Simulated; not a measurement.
# Pb2Br2F2, a composed functional: a self-consistent calculation at fixed positions

Program: an electronic-structure code (development build), plane waves with its own PAW datasets. The cell is strained, with displaced atoms. It was generated, and needn't be a real material.

## Input

Lengths are in Å, energies in eV and positions fractional. Keys for the starting density, mixing and convergence are left out.

```yaml
crystal:
  lattice:
    - [4.270699, -0.087913, -0.108383]
    - [-0.087913, 4.12398, 0.032859]
    - [-0.196801, 0.059665, 7.431682]
  atoms:
    - { symbol: Pb, position: [0.977084, 0.525863, 0.214947] }
    - { symbol: Pb, position: [0.519322, 0.977235, 0.802162] }
    - { symbol: Br, position: [0.982565, 0.544634, 0.649514] }
    - { symbol: Br, position: [0.538206, 0.989612, 0.367856] }
    - { symbol: F, position: [0.53508, 0.465027, 0.993327] }
    - { symbol: F, position: [0.999164, 0.023868, 0.002276] }
kpoints:
  mp_grid: { grid: [4, 5, 3], shift: [0.5, 0.0, 0.0] }
magnetization:
  spin_polarized: false
scf:
  occupations: { method: gaussian, width: 0.0164 }
  lower_state_search: "off"
hamiltonian:
  pseudopotentials: { kind: paw }
  xc: { exchange: { b88: 0.18, rpbe: 0.82 }, correlation: lda }
basis:
  ecutwfc: 420
```

## Result

- Free energy: -31351.3702 eV per cell, -5225.2284 eV per atom (its zero depends on the PAW datasets)
- Energy extrapolated to zero smearing: -31351.3702 eV per cell
- Valence electrons: 56
- k-points at the start of the run: 30
- Spin: not polarised

Electrons near each atom are the smooth valence density's integral over a sphere (radii in Å: Pb 1.40, Br 1.40, F 0.96). The spheres may overlap, only waves up to 11 Å⁻¹ are summed, and the values aren't ionic charges.

| Atom | Electrons |
|---|---|
| Pb 1 | 11.76 |
| Pb 2 | 11.78 |
| Br 3 | 6.19 |
| Br 4 | 6.17 |
| F 5 | 6.72 |
| F 6 | 6.71 |

Long-wave Fourier components of the smooth valence density, as its integral over the cell times exp(-iG·r), in electrons:

| h k l | d, Å | Re | Im |
|---|---|---|---|
| 0 0 1 | 7.424 | 12.4 | 0.28 |
| 1 0 0 | 4.264 | 0.25 | 5.56 |
| 0 1 0 | 4.121 | 0.28 | 2.13 |
| 1 0 -1 | 3.782 | -1.03 | 12.4 |
| 0 0 2 | 3.712 | -4.69 | 2.13 |
| 0 1 1 | 3.625 | 0.13 | 8.10 |
| 1 0 1 | 3.618 | 0.00 | -10.1 |
| 0 1 -1 | 3.581 | 1.02 | -12.7 |
| 1 -1 0 | 3.026 | -9.51 | -2.05 |
| 1 1 0 | 2.904 | -9.03 | 0.15 |
| 1 0 -2 | 2.874 | -0.61 | 12.5 |
| 1 -1 -1 | 2.849 | 12.0 | -1.41 |
| 0 1 2 | 2.778 | 1.76 | 7.21 |
| 1 -1 1 | 2.757 | 7.16 | -1.13 |

This state isn't known to be the ground state.
